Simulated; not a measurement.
# As2CaZn2, a composed functional: a self-consistent calculation at fixed positions

Program: an electronic-structure code (development build), plane waves with its own PAW datasets. The cell matches entry 7221219 of the Crystallography Open Database, at 1.032 times its volume per atom.

## Input

Lengths are in Å, energies in eV and positions fractional. Keys for the starting density, mixing and convergence are left out.

```yaml
crystal:
  lattice:
    - [4.205579, 0.0, 0.0]
    - [-2.10279, 3.642141, 0.0]
    - [0.0, 0.0, 7.0834]
  atoms:
    - { symbol: As, position: [0.3333, 0.6667, 0.2583] }
    - { symbol: As, position: [0.6667, 0.3333, 0.7417] }
    - { symbol: Ca, position: [0.0, 0.0, 0.0] }
    - { symbol: Zn, position: [0.3333, 0.6667, 0.6303] }
    - { symbol: Zn, position: [0.6667, 0.3333, 0.3697] }
kpoints:
  mp_grid: { grid: [5, 5, 3], shift: [0.0, 0.0, 0.0] }
magnetization:
  spin_polarized: false
scf:
  occupations: { method: fermi_dirac, width: 0.0805 }
  lower_state_search: "off"
hamiltonian:
  pseudopotentials: { kind: paw }
  xc: { exchange: r2scan, correlation: pbe }
basis:
  ecutwfc: 500
```

## Result

- Free energy: -18204.1163 eV per cell, -3640.8233 eV per atom (its zero depends on the PAW datasets)
- Energy extrapolated to zero smearing: -18204.1163 eV per cell
- Valence electrons: 64
- k-points at the start of the run: 24
- Spin: not polarised

Electrons near each atom are the smooth valence density's integral over a sphere (radii in Å: As 1.40, Ca 1.40, Zn 1.40). The spheres may overlap, only waves up to 11 Å⁻¹ are summed, and the values aren't ionic charges.

| Atom | Electrons |
|---|---|
| As 1 | 14.31 |
| As 2 | 14.31 |
| Ca 3 | 8.35 |
| Zn 4 | 11.23 |
| Zn 5 | 11.23 |

Long-wave Fourier components of the smooth valence density, as its integral over the cell times exp(-iG·r), in electrons:

| h k l | d, Å | Re | Im |
|---|---|---|---|
| 0 0 1 | 7.083 | -7.92 | 0.00 |
| 0 1 0 | 3.642 | -14.2 | 0.00 |
| 1 0 0 | 3.642 | -14.2 | 0.00 |
| 1 -1 0 | 3.642 | -14.2 | 0.00 |
| 0 0 2 | 3.542 | -17.2 | 0.00 |
| 0 1 1 | 3.239 | 19.8 | 0.00 |
| 0 1 -1 | 3.239 | 5.10 | 0.00 |
| 1 0 1 | 3.239 | 5.10 | 0.00 |
| 1 0 -1 | 3.239 | 19.8 | 0.00 |
| 1 -1 1 | 3.239 | 19.8 | 0.00 |
| 1 -1 -1 | 3.239 | 5.11 | 0.00 |
| 0 1 2 | 2.539 | 25.8 | 0.00 |
| 0 1 -2 | 2.539 | 2.57 | 0.00 |
| 1 0 2 | 2.539 | 2.57 | 0.00 |

This state isn't known to be the ground state.
